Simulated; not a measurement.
# Cd4O6, PBE: a self-consistent calculation at fixed positions

Program: an electronic-structure code (development build), plane waves with its own PAW datasets. The cell is a known structure type with other elements put in, at an estimated volume. It was generated, and needn't be a real material.

## Input

Lengths are in Å, energies in eV and positions fractional. Keys for the starting density, mixing and convergence are left out.

```yaml
crystal:
  lattice:
    - [2.719996, 4.71117, 0.0]
    - [-2.719996, 4.71117, 0.0]
    - [0.0, -3.14078, 4.795234]
  atoms:
    - { symbol: Cd, position: [0.35731, 0.35731, 0.07193] }
    - { symbol: Cd, position: [0.14269, 0.14269, 0.42807] }
    - { symbol: Cd, position: [0.64269, 0.64269, 0.92807] }
    - { symbol: Cd, position: [0.85731, 0.85731, 0.57193] }
    - { symbol: O, position: [0.548, 0.952, 0.75] }
    - { symbol: O, position: [0.25, 0.548, 0.75] }
    - { symbol: O, position: [0.952, 0.25, 0.75] }
    - { symbol: O, position: [0.452, 0.048, 0.25] }
    - { symbol: O, position: [0.75, 0.452, 0.25] }
    - { symbol: O, position: [0.048, 0.75, 0.25] }
kpoints:
  mp_grid: { grid: [4, 4, 4], shift: [0.0, 0.0, 0.5] }
magnetization:
  spin_polarized: false
scf:
  occupations: { method: gaussian, width: 0.0272 }
  lower_state_search: "off"
hamiltonian:
  pseudopotentials: { kind: paw }
  xc: pbe
basis:
  ecutwfc: 420
```

## Result

- Free energy: -36411.1491 eV per cell, -3641.1149 eV per atom (its zero depends on the PAW datasets)
- Energy extrapolated to zero smearing: -36411.1448 eV per cell
- Valence electrons: 116
- k-points at the start of the run: 10
- Spin: not polarised

Electrons near each atom are the smooth valence density's integral over a sphere (radii in Å: Cd 1.40, O 0.95). The spheres may overlap, only waves up to 11 Å⁻¹ are summed, and the values aren't ionic charges.

| Atom | Electrons |
|---|---|
| Cd 1 | 19.06 |
| Cd 2 | 19.06 |
| Cd 3 | 19.06 |
| Cd 4 | 19.06 |
| O 5 | 5.59 |
| O 6 | 5.59 |
| O 7 | 5.59 |
| O 8 | 5.59 |
| O 9 | 5.59 |
| O 10 | 5.59 |

Long-wave Fourier components of the smooth valence density, as its integral over the cell times exp(-iG·r), in electrons:

| h k l | d, Å | Re | Im |
|---|---|---|---|
| 1 0 -1 | 3.941 | -17.8 | 0.00 |
| 0 1 -1 | 3.941 | -17.8 | 0.00 |
| 1 1 0 | 3.941 | -17.8 | 0.00 |
| 0 1 1 | 2.859 | -43.4 | 0.00 |
| 1 0 1 | 2.859 | -43.4 | 0.00 |
| 1 1 -2 | 2.859 | -43.4 | 0.00 |
| 1 2 -1 | 2.720 | 38.3 | 0.00 |
| 1 -1 0 | 2.720 | 38.3 | 0.00 |
| 2 1 -1 | 2.720 | 38.3 | 0.00 |
| 0 0 2 | 2.398 | 5.72 | 0.00 |
| 1 -1 1 | 2.366 | -18.1 | 0.00 |
| 1 -1 -1 | 2.366 | 18.1 | 0.00 |
| 1 2 0 | 2.366 | -18.1 | 0.00 |
| 1 2 -2 | 2.366 | 18.1 | 0.00 |

This state isn't known to be the ground state.
